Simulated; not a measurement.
# Rh5Sm, PBE: a self-consistent calculation at fixed positions

Program: an electronic-structure code (development build), plane waves with its own PAW datasets. The cell is a known structure type with other elements put in, then strained and with its atoms displaced. It was generated, and needn't be a real material.

## Input

Lengths are in Å, energies in eV and positions fractional. Keys for the starting density, mixing and convergence are left out.

```yaml
crystal:
  lattice:
    - [5.251638, -0.021283, -0.015322]
    - [-2.644251, 4.508679, 0.027698]
    - [-0.012467, 0.018826, 4.233454]
  atoms:
    - { symbol: Rh, position: [0.436872, 0.954988, 0.448654] }
    - { symbol: Rh, position: [0.491008, 0.489653, 0.450168] }
    - { symbol: Rh, position: [0.959184, 0.461559, 0.471047] }
    - { symbol: Rh, position: [0.336624, 0.634239, 0.971119] }
    - { symbol: Rh, position: [0.677243, 0.394226, 0.964873] }
    - { symbol: Sm, position: [0.001081, 0.00523, 0.996406] }
kpoints:
  mp_grid: { grid: [4, 4, 4], shift: [0.5, 0.5, 0.0] }
magnetization:
  spin_polarized: false
scf:
  occupations: { method: fermi_dirac }
  lower_state_search: "off"
hamiltonian:
  pseudopotentials: { kind: paw }
  xc: pbe
basis:
  ecutwfc: 420
```

## Result

- Free energy: -40255.4773 eV per cell, -6709.2462 eV per atom (its zero depends on the PAW datasets)
- Energy extrapolated to zero smearing: -40255.0178 eV per cell
- Valence electrons: 101
- k-points at the start of the run: 32
- Spin: not polarised

Electrons near each atom are the smooth valence density's integral over a sphere (radii in Å: Rh 1.40, Sm 1.40). The spheres may overlap, only waves up to 11 Å⁻¹ are summed, and the values aren't ionic charges.

| Atom | Electrons |
|---|---|
| Rh 1 | 16.38 |
| Rh 2 | 16.65 |
| Rh 3 | 16.50 |
| Rh 4 | 16.51 |
| Rh 5 | 16.55 |
| Sm 6 | 13.74 |

Long-wave Fourier components of the smooth valence density, as its integral over the cell times exp(-iG·r), in electrons:

| h k l | d, Å | Re | Im |
|---|---|---|---|
| 1 -1 0 | 4.551 | -8.70 | -1.89 |
| 1 0 0 | 4.519 | -14.4 | -2.11 |
| 0 1 0 | 4.498 | -21.9 | 1.05 |
| 0 0 1 | 4.233 | -0.94 | -5.17 |
| 1 -1 -1 | 3.115 | 14.3 | 0.32 |
| 0 1 1 | 3.096 | 4.43 | 0.45 |
| 1 0 -1 | 3.090 | 9.62 | -0.58 |
| 1 0 1 | 3.089 | 6.62 | 4.95 |
| 1 -1 1 | 3.085 | 14.1 | 2.66 |
| 0 1 -1 | 3.069 | 3.82 | 2.56 |
| 2 -1 0 | 2.626 | 15.4 | 1.76 |
| 1 -2 0 | 2.613 | 13.5 | 2.78 |
| 1 1 0 | 2.595 | 18.5 | -11.9 |
| 2 -2 0 | 2.276 | 15.9 | 0.92 |

This state isn't known to be the ground state.
